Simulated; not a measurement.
# SBeO4, Hartree-Fock: a self-consistent calculation at fixed positions

Program: an electronic-structure code (development build), plane waves with its own PAW datasets. The cell is strained, with displaced atoms. It was generated, and needn't be a real material.

## Input

Lengths are in Å, energies in eV and positions fractional. Keys for the starting density, mixing and convergence are left out.

```yaml
crystal:
  lattice:
    - [-0.03239, 4.500826, 0.002464]
    - [4.512315, -0.03239, -0.006848]
    - [2.245225, 2.232325, -3.492702]
  atoms:
    - { symbol: S, position: [0.008617, 0.006773, 0.984836] }
    - { symbol: Be, position: [0.742189, 0.219799, 0.513998] }
    - { symbol: O, position: [0.375463, 0.02505, 0.712814] }
    - { symbol: O, position: [0.043009, 0.106867, 0.24436] }
    - { symbol: O, position: [0.891927, 0.242459, 0.751755] }
    - { symbol: O, position: [0.761241, 0.632924, 0.241453] }
kpoints:
  mp_grid: { grid: [3, 3, 3], shift: [0, 0, 0] }
magnetization:
  spin_polarized: false
scf:
  occupations: { method: fermi_dirac, width: 0.0693 }
hamiltonian:
  pseudopotentials: { kind: paw }
  xc: hf
basis:
  ecutwfc: 420
```

## Result

The hybrid ran on the mesh above. Its free energy and density were then corrected to a 5×5×5 mesh, by adding the change that a PBE run showed between the two meshes.

- Free energy: -3217.0320 eV per cell, -536.1720 eV per atom (its zero depends on the PAW datasets)
- Valence electrons: 32
- k-points at the start of the run: 14
- Spin: not polarised

Electrons near each atom are the smooth valence density's integral over a sphere (radii in Å: S 1.32, Be 1.31, O 0.95). The spheres may overlap, only waves up to 11 Å⁻¹ are summed, and the values aren't ionic charges.

| Atom | Electrons |
|---|---|
| S 1 | 9.48 |
| Be 2 | 5.11 |
| O 3 | 6.14 |
| O 4 | 5.98 |
| O 5 | 6.17 |
| O 6 | 6.04 |

Long-wave Fourier components of the smooth valence density, as the integral over the cell of the density times exp(-iG·r), in electrons:

| h k l | d, Å | Re | Im |
|---|---|---|---|
| 0 1 1 | 3.795 | 8.07 | 5.63 |
| 1 0 0 | 3.784 | 8.42 | 3.84 |
| 0 1 0 | 3.784 | 8.84 | -6.05 |
| 1 0 1 | 3.781 | 7.94 | -4.31 |
| 0 0 1 | 3.490 | 1.37 | 0.17 |
| 1 -1 0 | 3.209 | 3.84 | -1.55 |
| 1 1 1 | 3.164 | 2.08 | 0.56 |
| 1 -1 -1 | 2.366 | 3.49 | 11.1 |
| 1 -1 1 | 2.359 | 0.81 | -9.77 |
| 1 1 2 | 2.346 | 0.93 | 11.9 |
| 1 1 0 | 2.342 | 0.00 | -10.4 |
| 0 2 1 | 2.256 | -5.08 | -0.69 |
| 2 0 1 | 2.250 | -7.11 | 0.41 |
| 0 1 2 | 2.071 | -2.72 | 2.00 |

This state isn't known to be the ground state.
